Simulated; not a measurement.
# Te4Os2, PBE: a self-consistent calculation at fixed positions

Program: an electronic-structure code (development build), plane waves with its own PAW datasets. The cell is a known structure type with other elements put in, then strained and with its atoms displaced. It was generated, and needn't be a real material.

## Input

Lengths are in Å, energies in eV and positions fractional. Keys for the starting density, mixing and convergence are left out.

```yaml
crystal:
  lattice:
    - [4.017644, 0.015128, -0.00243]
    - [0.015128, 4.014866, -0.003946]
    - [-0.004965, -0.008062, 8.19618]
  atoms:
    - { symbol: Te, position: [0.998968, 0.056955, 0.990876] }
    - { symbol: Te, position: [0.503057, 0.501016, 0.990628] }
    - { symbol: Te, position: [0.430882, 0.898204, 0.667413] }
    - { symbol: Te, position: [0.030893, 0.544578, 0.380902] }
    - { symbol: Os, position: [0.417732, 0.025117, 0.246303], spin: 2.0 }
    - { symbol: Os, position: [0.003069, 0.486117, 0.719788], spin: 2.0 }
kpoints:
  mp_grid: { grid: [5, 5, 3], shift: [0.0, 0.5, 0.5] }
magnetization:
  spin_polarized: true
scf:
  occupations: { method: fermi_dirac }
hamiltonian:
  pseudopotentials: { kind: paw }
  xc: pbe
basis:
  ecutwfc: 420
```

## Result

- Free energy: -50681.8251 eV per cell, -8446.9708 eV per atom (its zero depends on the PAW datasets)
- Energy extrapolated to zero smearing: -50681.7459 eV per cell
- Valence electrons: 96
- k-points at the start of the run: 38
- Spin: collinear, with every site's spin moment under 0.01 μB

Electrons near each atom are the smooth valence density's integral over a sphere (radii in Å: Te 1.40, Os 1.40). The spheres may overlap, only waves up to 11 Å⁻¹ are summed, and the values aren't ionic charges.

| Atom | Electrons |
|---|---|
| Te 1 | 14.33 |
| Te 2 | 14.30 |
| Te 3 | 14.22 |
| Te 4 | 14.04 |
| Os 5 | 14.68 |
| Os 6 | 14.92 |

Long-wave Fourier components of the smooth valence density, as its integral over the cell times exp(-iG·r), in electrons:

| h k l | d, Å | Re | Im |
|---|---|---|---|
| 0 0 1 | 8.196 | 8.73 | 4.18 |
| 0 0 2 | 4.098 | -4.50 | -0.63 |
| 1 0 0 | 4.018 | 2.38 | -12.8 |
| 0 1 0 | 4.015 | -2.66 | 3.31 |
| 1 0 -1 | 3.609 | -2.53 | -0.22 |
| 0 1 -1 | 3.608 | 9.07 | -2.26 |
| 1 0 1 | 3.606 | -7.74 | 8.11 |
| 0 1 1 | 3.603 | 0.75 | -15.5 |
| 0 1 -2 | 2.871 | -7.48 | 8.52 |
| 1 0 -2 | 2.871 | 6.05 | -6.32 |
| 1 0 2 | 2.867 | 2.32 | 19.5 |
| 0 1 2 | 2.865 | -3.20 | -15.8 |
| 1 1 0 | 2.851 | -11.5 | -10.7 |
| 1 -1 0 | 2.829 | -15.4 | -0.41 |

This state isn't known to be the ground state.
